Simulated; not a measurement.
# Ga3Dy, a composed functional: a self-consistent calculation at fixed positions

Program: an electronic-structure code (development build), plane waves with its own PAW datasets. The cell matches entry 1524226 of the Crystallography Open Database, at 0.997 times its volume per atom.

## Input

Lengths are in Å, energies in eV and positions fractional. Keys for the starting density, mixing and convergence are left out.

```yaml
crystal:
  lattice:
    - [4.266355, 0.0, 0.0]
    - [0.0, 4.266355, 0.0]
    - [0.0, 0.0, 4.266355]
  atoms:
    - { symbol: Ga, position: [0.0, 0.5, 0.5] }
    - { symbol: Ga, position: [0.5, 0.0, 0.5] }
    - { symbol: Ga, position: [0.5, 0.5, 0.0] }
    - { symbol: Dy, position: [0.0, 0.0, 0.0] }
kpoints:
  mp_grid: { grid: [3, 3, 3], shift: [0, 0, 0] }
magnetization:
  spin_polarized: false
scf:
  occupations: { method: fermi_dirac }
hamiltonian:
  pseudopotentials: { kind: paw }
  xc:
    exchange: pbe
    correlation: pbe
    exx: { coeff: 0.256, omega: 0.311 }
basis:
  ecutwfc: 420
```

## Result

The hybrid ran on the mesh above. Its free energy and density were then corrected to a 4×4×4 mesh, by adding the change that a PBE run showed between the two meshes.

- Free energy: -21952.5255 eV per cell, -5488.1314 eV per atom (its zero depends on the PAW datasets)
- Valence electrons: 59
- Spin: not polarised

Electrons near each atom are the smooth valence density's integral over a sphere (radii in Å: Ga 1.40, Dy 1.40). The spheres may overlap, only waves up to 11 Å⁻¹ are summed, and the values aren't ionic charges.

| Atom | Electrons |
|---|---|
| Ga 1 | 11.86 |
| Ga 2 | 11.86 |
| Ga 3 | 11.85 |
| Dy 4 | 17.96 |

Long-wave Fourier components of the smooth valence density, as its integral over the cell times exp(-iG·r), in electrons:

| h k l | d, Å | Re | Im |
|---|---|---|---|
| 0 0 1 | 4.266 | 4.92 | 0.00 |
| 0 1 0 | 4.266 | 4.93 | 0.00 |
| 1 0 0 | 4.266 | 4.93 | 0.00 |
| 0 1 1 | 3.017 | 3.62 | 0.00 |
| 0 1 -1 | 3.017 | 3.62 | 0.00 |
| 1 0 1 | 3.017 | 3.62 | 0.00 |
| 1 0 -1 | 3.017 | 3.62 | 0.00 |
| 1 1 0 | 3.017 | 3.61 | 0.00 |
| 1 -1 0 | 3.017 | 3.61 | 0.00 |
| 1 1 1 | 2.463 | 34.9 | 0.00 |
| 1 1 -1 | 2.463 | 34.9 | 0.00 |
| 1 -1 1 | 2.463 | 34.9 | 0.00 |
| 1 -1 -1 | 2.463 | 34.9 | 0.00 |
| 0 0 2 | 2.133 | 31.1 | 0.00 |

This state isn't known to be the ground state.
